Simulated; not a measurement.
# C2, PBE: a self-consistent calculation at fixed positions

Program: an electronic-structure code (development build), plane waves with its own PAW datasets. The cell is a crystal's, with a point defect. It was generated, and needn't be a real material.

## Input

Lengths are in Å, energies in eV and positions fractional. Keys for the starting density, mixing and convergence are left out.

```yaml
crystal:
  lattice:
    - [-0.012518, 3.900682, -0.018148]
    - [3.937118, -0.012518, -0.081271]
    - [2.030221, 1.959248, -3.360097]
  atoms:
    - { symbol: C, position: [0.395414, 0.367077, 0.216895] }
    - { symbol: C, position: [0.599646, 0.568954, 0.808175] }
kpoints:
  mp_grid: { grid: [5, 5, 5], shift: [0.5, 0.0, 0.5] }
magnetization:
  spin_polarized: false
scf:
  occupations: { method: fermi_dirac }
  lower_state_search: "off"
hamiltonian:
  pseudopotentials: { kind: paw }
  xc: pbe
basis:
  ecutwfc: 420
```

## Result

- Free energy: -493.0408 eV per cell, -246.5204 eV per atom (its zero depends on the PAW datasets)
- Energy extrapolated to zero smearing: -492.9559 eV per cell
- Valence electrons: 8
- k-points at the start of the run: 63
- Spin: not polarised

Electrons near each atom are the smooth valence density's integral over a sphere (radii in Å: C 1.06). The spheres may overlap, only waves up to 11 Å⁻¹ are summed, and the values aren't ionic charges.

| Atom | Electrons |
|---|---|
| C 1 | 3.60 |
| C 2 | 3.60 |

Long-wave Fourier components of the smooth valence density, as its integral over the cell times exp(-iG·r), in electrons:

| h k l | d, Å | Re | Im |
|---|---|---|---|
| 0 1 1 | 3.445 | -3.94 | -0.48 |
| 1 0 1 | 3.374 | -3.91 | 0.25 |
| 1 0 0 | 3.346 | -3.88 | -0.06 |
| 0 1 0 | 3.322 | -3.80 | -0.77 |
| 0 0 1 | 3.308 | 1.44 | -0.11 |
| 1 -1 0 | 2.779 | 3.88 | -0.73 |
| 1 1 1 | 2.761 | 3.88 | 0.54 |
| 1 1 2 | 2.158 | 0.80 | 0.05 |
| 1 -1 -1 | 2.152 | 0.80 | -0.09 |
| 1 -1 1 | 2.105 | 0.78 | -0.21 |
| 1 1 0 | 2.083 | 0.78 | 0.17 |
| 0 2 1 | 1.967 | 2.07 | 0.69 |
| 0 1 2 | 1.958 | 0.54 | 0.02 |
| 2 0 1 | 1.950 | 2.14 | -0.10 |

This state isn't known to be the ground state.
